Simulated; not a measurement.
# Au3CdP4Ge4, a composed functional: a self-consistent calculation at fixed positions

Program: an electronic-structure code (development build), plane waves with its own PAW datasets. The cell is a stack of two films. It was generated, and needn't be a real material.

## Input

Lengths are in Å, energies in eV and positions fractional. Keys for the starting density, mixing and convergence are left out.

```yaml
crystal:
  lattice:
    - [3.70615, -0.035059, 0.122829]
    - [0.035059, -3.885679, -0.032305]
    - [0.478301, 0.125796, 14.785246]
  atoms:
    - { symbol: Au, position: [0.78564, 0.312011, 0.082224] }
    - { symbol: Au, position: [0.246931, 0.789031, 0.083874] }
    - { symbol: Cd, position: [0.311655, 0.258726, 0.234164] }
    - { symbol: Au, position: [0.782547, 0.803494, 0.23416] }
    - { symbol: P, position: [0.755575, 0.77101, 0.445151] }
    - { symbol: P, position: [0.260221, 0.26511, 0.602785] }
    - { symbol: P, position: [0.741673, 0.77641, 0.761071] }
    - { symbol: P, position: [0.251216, 0.262628, 0.918508] }
    - { symbol: Ge, position: [0.238567, 0.267449, 0.422639] }
    - { symbol: Ge, position: [0.749225, 0.754769, 0.579992] }
    - { symbol: Ge, position: [0.197101, 0.288999, 0.736746] }
    - { symbol: Ge, position: [0.726255, 0.809145, 0.9015] }
kpoints:
  mp_grid: { grid: [5, 5, 2], shift: [0.0, 0.0, 0.5] }
magnetization:
  spin_polarized: false
scf:
  occupations: { method: gaussian, width: 0.037 }
  lower_state_search: "off"
hamiltonian:
  pseudopotentials: { kind: paw }
  xc:
    exchange: { pbe: { weight: 1.0, kappa: 0.855, mu: 0.2793 } }
    correlation: pbesol
basis:
  ecutwfc: 420
```

## Result

- Free energy: -68482.4566 eV per cell, -5706.8714 eV per atom (its zero depends on the PAW datasets)
- Energy extrapolated to zero smearing: -68482.4539 eV per cell
- Valence electrons: 153
- k-points at the start of the run: 25
- Spin: not polarised

Electrons near each atom are the smooth valence density's integral over a sphere (radii in Å: Au 1.40, Cd 1.40, P 1.39, Ge 1.40). The spheres may overlap, only waves up to 11 Å⁻¹ are summed, and the values aren't ionic charges.

| Atom | Electrons |
|---|---|
| Au 1 | 18.01 |
| Au 2 | 18.02 |
| Cd 3 | 19.02 |
| Au 4 | 17.99 |
| P 5 | 4.88 |
| P 6 | 4.96 |
| P 7 | 4.80 |
| P 8 | 4.33 |
| Ge 9 | 12.73 |
| Ge 10 | 13.26 |
| Ge 11 | 13.30 |
| Ge 12 | 13.17 |

Long-wave Fourier components of the smooth valence density, as its integral over the cell times exp(-iG·r), in electrons:

| h k l | d, Å | Re | Im |
|---|---|---|---|
| 0 0 1 | 14.760 | 18.0 | -26.3 |
| 0 0 2 | 7.380 | -9.56 | -24.5 |
| 0 0 3 | 4.920 | -13.0 | 0.06 |
| 0 1 0 | 3.885 | 2.68 | -1.85 |
| 0 1 -1 | 3.773 | 8.81 | 9.26 |
| 0 1 1 | 3.740 | -3.62 | 4.48 |
| 1 0 0 | 3.700 | 2.74 | -0.38 |
| 0 0 4 | 3.690 | 5.86 | 0.49 |
| 1 0 1 | 3.646 | -5.63 | 10.0 |
| 1 0 -1 | 3.534 | 6.35 | 3.58 |
| 0 1 -2 | 3.463 | -6.05 | 8.97 |
| 0 1 2 | 3.413 | 3.08 | 16.7 |
| 1 0 2 | 3.398 | 4.42 | 7.95 |
| 1 0 -2 | 3.224 | -2.28 | 14.4 |

This state isn't known to be the ground state.
